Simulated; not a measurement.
# Fe2C2O6, r2SCAN: a self-consistent calculation at fixed positions

Program: an electronic-structure code (development build), plane waves with its own PAW datasets. The cell matches entry 9014728 of the Crystallography Open Database, at 1.023 times its volume per atom.

## Input

Lengths are in Å, energies in eV and positions fractional. Keys for the starting density, mixing and convergence are left out.

```yaml
crystal:
  lattice:
    - [2.3364233, 1.34893805, 5.03193122]
    - [-2.3364233, 1.34893805, 5.03193122]
    - [0.0, -2.69786602, 5.03193122]
  atoms:
    - { symbol: Fe, position: [0.0, 0.0, 0.0] }
    - { symbol: Fe, position: [0.5, 0.5, 0.5] }
    - { symbol: C, position: [0.25, 0.25, 0.25] }
    - { symbol: C, position: [0.75, 0.75, 0.75] }
    - { symbol: O, position: [0.528, 0.972, 0.25] }
    - { symbol: O, position: [0.25, 0.528, 0.972] }
    - { symbol: O, position: [0.972, 0.25, 0.528] }
    - { symbol: O, position: [0.472, 0.028, 0.75] }
    - { symbol: O, position: [0.75, 0.472, 0.028] }
    - { symbol: O, position: [0.028, 0.75, 0.472] }
kpoints:
  mp_grid: { grid: [5, 5, 5], shift: [0.0, 0.0, 0.0] }
magnetization:
  spin_polarized: false
scf:
  occupations: { method: tetrahedron }
  lower_state_search: "off"
hamiltonian:
  pseudopotentials: { kind: paw }
  xc: r2scan
basis:
  ecutwfc: 500
```

## Result

- Free energy: -12882.4659 eV per cell, -1288.2466 eV per atom (its zero depends on the PAW datasets)
- Valence electrons: 76
- k-points at the start of the run: 19
- Spin: not polarised

Electrons near each atom are the smooth valence density's integral over a sphere (radii in Å: Fe 1.40, C 1.06, O 0.95). The spheres may overlap, only waves up to 11 Å⁻¹ are summed, and the values aren't ionic charges.

| Atom | Electrons |
|---|---|
| Fe 1 | 15.51 |
| Fe 2 | 15.51 |
| C 3 | 5.78 |
| C 4 | 5.78 |
| O 5 | 5.96 |
| O 6 | 5.96 |
| O 7 | 5.96 |
| O 8 | 5.96 |
| O 9 | 5.96 |
| O 10 | 5.96 |

Long-wave Fourier components of the smooth valence density, as its integral over the cell times exp(-iG·r), in electrons:

| h k l | d, Å | Re | Im |
|---|---|---|---|
| 0 1 1 | 3.567 | 13.7 | 0.00 |
| 1 0 1 | 3.567 | 13.7 | 0.00 |
| 1 1 0 | 3.567 | 13.7 | 0.00 |
| 1 1 2 | 2.760 | 30.7 | 0.00 |
| 1 2 1 | 2.760 | 30.7 | 0.00 |
| 2 1 1 | 2.760 | 30.7 | 0.00 |
| 2 2 2 | 2.516 | -6.17 | 0.00 |
| 1 -1 0 | 2.336 | 12.7 | 0.00 |
| 0 1 -1 | 2.336 | 12.7 | 0.00 |
| 1 0 -1 | 2.336 | 12.7 | 0.00 |
| 0 2 1 | 2.119 | 15.0 | 0.00 |
| 2 0 1 | 2.119 | -15.0 | 0.00 |
| 0 1 2 | 2.119 | -15.0 | 0.00 |
| 1 0 2 | 2.119 | 15.0 | 0.00 |

This state isn't known to be the ground state.
